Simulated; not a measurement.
# Li2SnAg, PBE: a self-consistent calculation at fixed positions

Program: an electronic-structure code (development build), plane waves with its own PAW datasets. The cell is strained, with displaced atoms. It was generated, and needn't be a real material.

## Input

Lengths are in Å, energies in eV and positions fractional. Keys for the starting density, mixing and convergence are left out.

```yaml
crystal:
  lattice:
    - [-0.000664, 3.224944, 3.222825]
    - [3.217188, 0.00198, 3.220181]
    - [3.217644, 3.222756, 0.001524]
  atoms:
    - { symbol: Li, position: [0.269608, 0.283572, 0.245591] }
    - { symbol: Li, position: [0.709651, 0.756428, 0.749037] }
    - { symbol: Sn, position: [0.538591, 0.470089, 0.461415] }
    - { symbol: Ag, position: [0.938258, 0.999227, 0.068737] }
kpoints:
  mp_grid: { grid: [5, 5, 5], shift: [0.0, 0.0, 0.0] }
magnetization:
  spin_polarized: false
scf:
  occupations: { method: fermi_dirac }
  lower_state_search: "off"
hamiltonian:
  pseudopotentials: { kind: paw }
  xc: pbe
basis:
  ecutwfc: 420
```

## Result

- Free energy: -14025.0214 eV per cell, -3506.2553 eV per atom (its zero depends on the PAW datasets)
- Energy extrapolated to zero smearing: -14024.9969 eV per cell
- Valence electrons: 39
- k-points at the start of the run: 63
- Spin: not polarised

Electrons near each atom are the smooth valence density's integral over a sphere (radii in Å: Li 1.40, Sn 1.40, Ag 1.40). The spheres may overlap, only waves up to 11 Å⁻¹ are summed, and the values aren't ionic charges.

| Atom | Electrons |
|---|---|
| Li 1 | 3.00 |
| Li 2 | 2.96 |
| Sn 3 | 12.31 |
| Ag 4 | 18.09 |

Long-wave Fourier components of the smooth valence density, as the integral over the cell of the density times exp(-iG·r), in electrons:

| h k l | d, Å | Re | Im |
|---|---|---|---|
| 1 0 0 | 3.721 | 3.21 | 7.72 |
| 1 1 1 | 3.720 | 6.07 | -2.41 |
| 0 0 1 | 3.717 | 3.80 | -8.34 |
| 0 1 0 | 3.717 | 4.61 | -1.68 |
| 1 0 1 | 3.223 | 18.1 | -0.90 |
| 1 1 0 | 3.221 | 17.1 | 4.87 |
| 0 1 1 | 3.218 | 16.0 | -1.49 |
| 2 1 1 | 2.280 | 18.1 | 3.10 |
| 1 -1 0 | 2.277 | 17.7 | 1.70 |
| 1 1 2 | 2.277 | 17.3 | -2.00 |
| 1 0 -1 | 2.277 | 15.2 | 4.45 |
| 0 1 -1 | 2.277 | 18.1 | 3.36 |
| 1 2 1 | 2.276 | 18.4 | 1.40 |
| 2 0 1 | 1.944 | 3.73 | 4.06 |

This state isn't known to be the ground state.
